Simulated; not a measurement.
# Y2Ge2K2S8, r2SCAN: a self-consistent calculation at fixed positions

Program: an electronic-structure code (development build), plane waves with its own PAW datasets. The cell is strained, with displaced atoms. It was generated, and needn't be a real material.

## Input

Lengths are in Å, energies in eV and positions fractional. Keys for the starting density, mixing and convergence are left out.

```yaml
crystal:
  lattice:
    - [6.388557, -0.080356, 0.140447]
    - [-0.083019, 6.726934, 0.013902]
    - [-2.475984, 0.050533, 8.118904]
  atoms:
    - { symbol: "Y", position: [0.231375, 0.484364, 0.521286] }
    - { symbol: "Y", position: [0.776909, 0.963234, 0.46624] }
    - { symbol: Ge, position: [0.767015, 0.540396, 0.677308] }
    - { symbol: Ge, position: [0.228748, 0.027066, 0.335922] }
    - { symbol: K, position: [0.263526, 0.499699, 0.079943] }
    - { symbol: K, position: [0.718641, 0.053433, 0.953165] }
    - { symbol: S, position: [0.577552, 0.501318, 0.798456] }
    - { symbol: S, position: [0.417562, 0.029247, 0.183191] }
    - { symbol: S, position: [0.041482, 0.73327, 0.767476] }
    - { symbol: S, position: [0.97807, 0.264787, 0.305887] }
    - { symbol: S, position: [0.985108, 0.27291, 0.719903] }
    - { symbol: S, position: [0.04412, 0.715036, 0.298077] }
    - { symbol: S, position: [0.553361, 0.605387, 0.427391] }
    - { symbol: S, position: [0.423388, 0.076783, 0.548948] }
kpoints:
  mp_grid: { grid: [3, 3, 3], shift: [0.5, 0.5, 0.5] }
magnetization:
  spin_polarized: false
scf:
  occupations: { method: fermi_dirac }
  lower_state_search: "off"
hamiltonian:
  pseudopotentials: { kind: paw }
  xc: r2scan
basis:
  ecutwfc: 500
```

## Result

- Free energy: -26672.0982 eV per cell, -1905.1499 eV per atom (its zero depends on the PAW datasets)
- Energy extrapolated to zero smearing: -26672.0982 eV per cell
- Valence electrons: 116
- k-points at the start of the run: 14
- Spin: not polarised

Electrons near each atom are the smooth valence density's integral over a sphere (radii in Å: Y 1.40, Ge 1.40, K 1.40, S 1.32). The spheres may overlap, only waves up to 11 Å⁻¹ are summed, and the values aren't ionic charges.

| Atom | Electrons |
|---|---|
| Y 1 | 8.97 |
| Y 2 | 8.70 |
| Ge 3 | 14.19 |
| Ge 4 | 14.03 |
| K 5 | 7.84 |
| K 6 | 7.80 |
| S 7 | 5.96 |
| S 8 | 5.61 |
| S 9 | 5.43 |
| S 10 | 5.48 |
| S 11 | 5.38 |
| S 12 | 5.44 |
| S 13 | 5.54 |
| S 14 | 5.77 |

Long-wave Fourier components of the smooth valence density, as the integral over the cell of the density times exp(-iG·r), in electrons:

| h k l | d, Å | Re | Im |
|---|---|---|---|
| 0 0 1 | 8.171 | -26.7 | -1.73 |
| 0 1 0 | 6.725 | -2.99 | -0.56 |
| 1 0 0 | 6.151 | 5.05 | -2.56 |
| 1 0 -1 | 5.712 | 23.0 | 1.37 |
| 0 1 1 | 5.205 | -2.28 | -26.2 |
| 0 1 -1 | 5.180 | 2.13 | 20.7 |
| 1 -1 0 | 4.591 | 1.62 | -2.00 |
| 1 1 0 | 4.489 | -6.35 | -1.53 |
| 1 -1 -1 | 4.407 | -12.2 | 5.45 |
| 1 0 1 | 4.378 | -28.2 | 2.21 |
| 1 1 -1 | 4.302 | 5.77 | 10.0 |
| 0 0 2 | 4.086 | -4.50 | 4.54 |
| 1 0 -2 | 3.928 | -15.0 | -4.02 |
| 1 -1 1 | 3.692 | -4.02 | 7.56 |

This state isn't known to be the ground state.
